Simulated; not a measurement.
# H4Ti2La2, r2SCAN: a self-consistent calculation at fixed positions

Program: an electronic-structure code (development build), plane waves with its own PAW datasets. The cell is a known structure type with other elements put in, at an estimated volume. It was generated, and needn't be a real material.

## Input

Lengths are in Å, energies in eV and positions fractional. Keys for the starting density, mixing and convergence are left out.

```yaml
crystal:
  lattice:
    - [5.448199, 0.0, 0.0]
    - [-0.667127, 5.394376, 0.0]
    - [0.0, 0.0, 3.280723]
  atoms:
    - { symbol: H, position: [0.0, 0.0, 0.0] }
    - { symbol: Ti, position: [0.274, 0.231, 0.5] }
    - { symbol: Ti, position: [0.726, 0.769, 0.5] }
    - { symbol: H, position: [0.5, 0.0, 0.0] }
    - { symbol: H, position: [0.0, 0.5, 0.5] }
    - { symbol: H, position: [0.5, 0.5, 0.0] }
    - { symbol: La, position: [0.2, 0.736, 0.0] }
    - { symbol: La, position: [0.8, 0.264, 0.0] }
kpoints:
  mp_grid: { grid: [4, 4, 6], shift: [0.5, 0.0, 0.5] }
magnetization:
  spin_polarized: false
scf:
  occupations: { method: fermi_dirac, width: 0.071 }
  lower_state_search: "off"
hamiltonian:
  pseudopotentials: { kind: paw }
  xc: r2scan
basis:
  ecutwfc: 500
```

## Result

- Free energy: -17599.6432 eV per cell, -2199.9554 eV per atom (its zero depends on the PAW datasets)
- Energy extrapolated to zero smearing: -17599.5938 eV per cell
- Valence electrons: 50
- k-points at the start of the run: 24
- Spin: not polarised

Electrons near each atom are the smooth valence density's integral over a sphere (radii in Å: H 0.66, Ti 1.40, La 1.40). The spheres may overlap, only waves up to 11 Å⁻¹ are summed, and the values aren't ionic charges.

| Atom | Electrons |
|---|---|
| H 1 | 0.78 |
| Ti 2 | 10.75 |
| Ti 3 | 10.75 |
| H 4 | 0.70 |
| H 5 | 0.73 |
| H 6 | 0.66 |
| La 7 | 8.69 |
| La 8 | 8.69 |

Long-wave Fourier components of the smooth valence density, as its integral over the cell times exp(-iG·r), in electrons:

| h k l | d, Å | Re | Im |
|---|---|---|---|
| 1 0 0 | 5.407 | 1.84 | 0.00 |
| 0 1 0 | 5.394 | 1.08 | 0.00 |
| 1 -1 0 | 4.077 | 5.14 | 0.00 |
| 1 1 0 | 3.604 | -6.66 | 0.00 |
| 0 0 1 | 3.281 | -4.59 | 0.00 |
| 1 0 1 | 2.805 | 2.91 | 0.00 |
| 1 0 -1 | 2.805 | 2.91 | 0.00 |
| 0 1 1 | 2.803 | -0.88 | 0.00 |
| 0 1 -1 | 2.803 | -0.88 | 0.00 |
| 2 0 0 | 2.704 | -15.3 | 0.00 |
| 0 2 0 | 2.697 | -16.6 | 0.00 |
| 1 -1 1 | 2.556 | -16.5 | 0.00 |
| 1 -1 -1 | 2.556 | -16.5 | 0.00 |
| 2 -1 0 | 2.545 | -7.92 | 0.00 |

This state isn't known to be the ground state.
